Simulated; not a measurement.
# Be5Br, r2SCAN: a self-consistent calculation at fixed positions

Program: an electronic-structure code (development build), plane waves with its own PAW datasets. The cell is a known structure type with other elements put in, then strained and with its atoms displaced. It was generated, and needn't be a real material.

## Input

Lengths are in Å, energies in eV and positions fractional. Keys for the starting density, mixing and convergence are left out.

```yaml
crystal:
  lattice:
    - [-0.011153, 3.260666, 3.072677]
    - [3.313532, -0.075457, 3.136981]
    - [3.31405, 3.325488, -0.075975]
  atoms:
    - { symbol: Be, position: [0.547676, 0.640661, 0.644343] }
    - { symbol: Be, position: [0.072751, 0.65508, 0.659701] }
    - { symbol: Be, position: [0.592251, 0.620917, 0.090146] }
    - { symbol: Be, position: [0.673388, 0.132773, 0.613553] }
    - { symbol: Br, position: [0.973693, 0.024649, 0.041268] }
    - { symbol: Be, position: [0.276354, 0.254864, 0.260511] }
kpoints:
  mp_grid: { grid: [5, 5, 5], shift: [0.0, 0.0, 0.0] }
magnetization:
  spin_polarized: false
scf:
  occupations: { method: fermi_dirac }
  lower_state_search: "off"
hamiltonian:
  pseudopotentials: { kind: paw }
  xc: r2scan
basis:
  ecutwfc: 500
```

## Result

- Free energy: -3254.0942 eV per cell, -542.3490 eV per atom (its zero depends on the PAW datasets)
- Energy extrapolated to zero smearing: -3254.0701 eV per cell
- Valence electrons: 17
- k-points at the start of the run: 63
- Spin: not polarised

Electrons near each atom are the smooth valence density's integral over a sphere (radii in Å: Be 1.31, Br 1.40). The spheres may overlap, only waves up to 11 Å⁻¹ are summed, and the values aren't ionic charges.

| Atom | Electrons |
|---|---|
| Be 1 | 1.96 |
| Be 2 | 1.95 |
| Be 3 | 1.95 |
| Be 4 | 1.88 |
| Br 5 | 6.22 |
| Be 6 | 1.62 |

Long-wave Fourier components of the smooth valence density, as its integral over the cell times exp(-iG·r), in electrons:

| h k l | d, Å | Re | Im |
|---|---|---|---|
| 0 0 1 | 3.821 | 2.73 | -0.23 |
| 0 1 0 | 3.819 | 2.64 | -0.05 |
| 1 0 0 | 3.718 | 2.40 | 0.91 |
| 1 1 1 | 3.701 | 2.62 | -1.12 |
| 1 0 1 | 3.328 | 2.29 | -0.15 |
| 0 1 1 | 3.319 | 1.61 | -1.20 |
| 1 1 0 | 3.141 | 3.07 | 0.16 |
| 1 -1 0 | 2.354 | 1.87 | 0.59 |
| 1 1 2 | 2.346 | 1.69 | -1.17 |
| 0 1 -1 | 2.335 | 1.77 | 0.24 |
| 1 0 -1 | 2.286 | 1.50 | 0.59 |
| 1 2 1 | 2.277 | 1.44 | -0.63 |
| 2 1 1 | 2.236 | 1.46 | -0.29 |
| 1 -1 1 | 2.022 | 0.90 | 0.17 |

This state isn't known to be the ground state.
